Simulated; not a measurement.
# Ge4Ir4Ce4, r2SCAN: a self-consistent calculation at fixed positions

Program: an electronic-structure code (development build), plane waves with its own PAW datasets. The cell is strained, with displaced atoms. It was generated, and needn't be a real material.

## Input

Lengths are in Å, energies in eV and positions fractional. Keys for the starting density, mixing and convergence are left out.

```yaml
crystal:
  lattice:
    - [7.243946, -0.026956, -0.018304]
    - [-0.016673, 4.378604, -0.036699]
    - [-0.019601, -0.063536, 7.484431]
  atoms:
    - { symbol: Ge, position: [0.322162, 0.25209, 0.404915] }
    - { symbol: Ge, position: [0.172119, 0.736287, 0.913378] }
    - { symbol: Ge, position: [0.817327, 0.256313, 0.096174] }
    - { symbol: Ge, position: [0.676633, 0.752022, 0.585169] }
    - { symbol: Ir, position: [0.687175, 0.229243, 0.421917] }
    - { symbol: Ir, position: [0.801659, 0.746312, 0.914759] }
    - { symbol: Ir, position: [0.218151, 0.243201, 0.098914] }
    - { symbol: Ir, position: [0.273989, 0.743501, 0.581322] }
    - { symbol: Ce, position: [0.975747, 0.256931, 0.701797] }
    - { symbol: Ce, position: [0.509419, 0.748345, 0.203981] }
    - { symbol: Ce, position: [0.472427, 0.25136, 0.804587] }
    - { symbol: Ce, position: [0.013109, 0.737183, 0.31468] }
kpoints:
  mp_grid: { grid: [3, 4, 3], shift: [0.0, 0.5, 0.0] }
magnetization:
  spin_polarized: false
scf:
  occupations: { method: fermi_dirac }
  lower_state_search: standard
hamiltonian:
  pseudopotentials: { kind: paw }
  xc: r2scan
basis:
  ecutwfc: 500
```

## Result

- Free energy: -91376.2783 eV per cell, -7614.6899 eV per atom (its zero depends on the PAW datasets)
- Energy extrapolated to zero smearing: -91376.0110 eV per cell
- Valence electrons: 172
- k-points at the start of the run: 18
- Spin: not polarised

Electrons near each atom are the smooth valence density's integral over a sphere (radii in Å: Ge 1.40, Ir 1.40, Ce 1.40). The spheres may overlap, only waves up to 11 Å⁻¹ are summed, and the values aren't ionic charges.

| Atom | Electrons |
|---|---|
| Ge 1 | 13.38 |
| Ge 2 | 13.21 |
| Ge 3 | 13.16 |
| Ge 4 | 13.26 |
| Ir 5 | 16.18 |
| Ir 6 | 16.09 |
| Ir 7 | 16.13 |
| Ir 8 | 16.13 |
| Ce 9 | 9.42 |
| Ce 10 | 9.41 |
| Ce 11 | 9.38 |
| Ce 12 | 9.43 |

Long-wave Fourier components of the smooth valence density, as its integral over the cell times exp(-iG·r), in electrons:

| h k l | d, Å | Re | Im |
|---|---|---|---|
| 0 0 1 | 7.484 | -2.10 | -2.00 |
| 1 0 0 | 7.244 | -0.27 | -1.61 |
| 1 0 -1 | 5.218 | 21.7 | -2.97 |
| 1 0 1 | 5.191 | 18.1 | 3.17 |
| 0 1 0 | 4.378 | -1.09 | 0.09 |
| 0 1 -1 | 3.807 | 22.7 | 0.94 |
| 1 -1 0 | 3.760 | -1.51 | -2.92 |
| 0 1 1 | 3.751 | -26.1 | -1.69 |
| 0 0 2 | 3.742 | 21.0 | 0.47 |
| 1 1 0 | 3.734 | -2.10 | 6.63 |
| 2 0 0 | 3.622 | -42.7 | -1.14 |
| 1 -1 1 | 3.375 | 6.65 | -2.56 |
| 1 1 -1 | 3.365 | -5.24 | -3.85 |
| 1 -1 -1 | 3.344 | 6.13 | -0.54 |

This state isn't known to be the ground state.
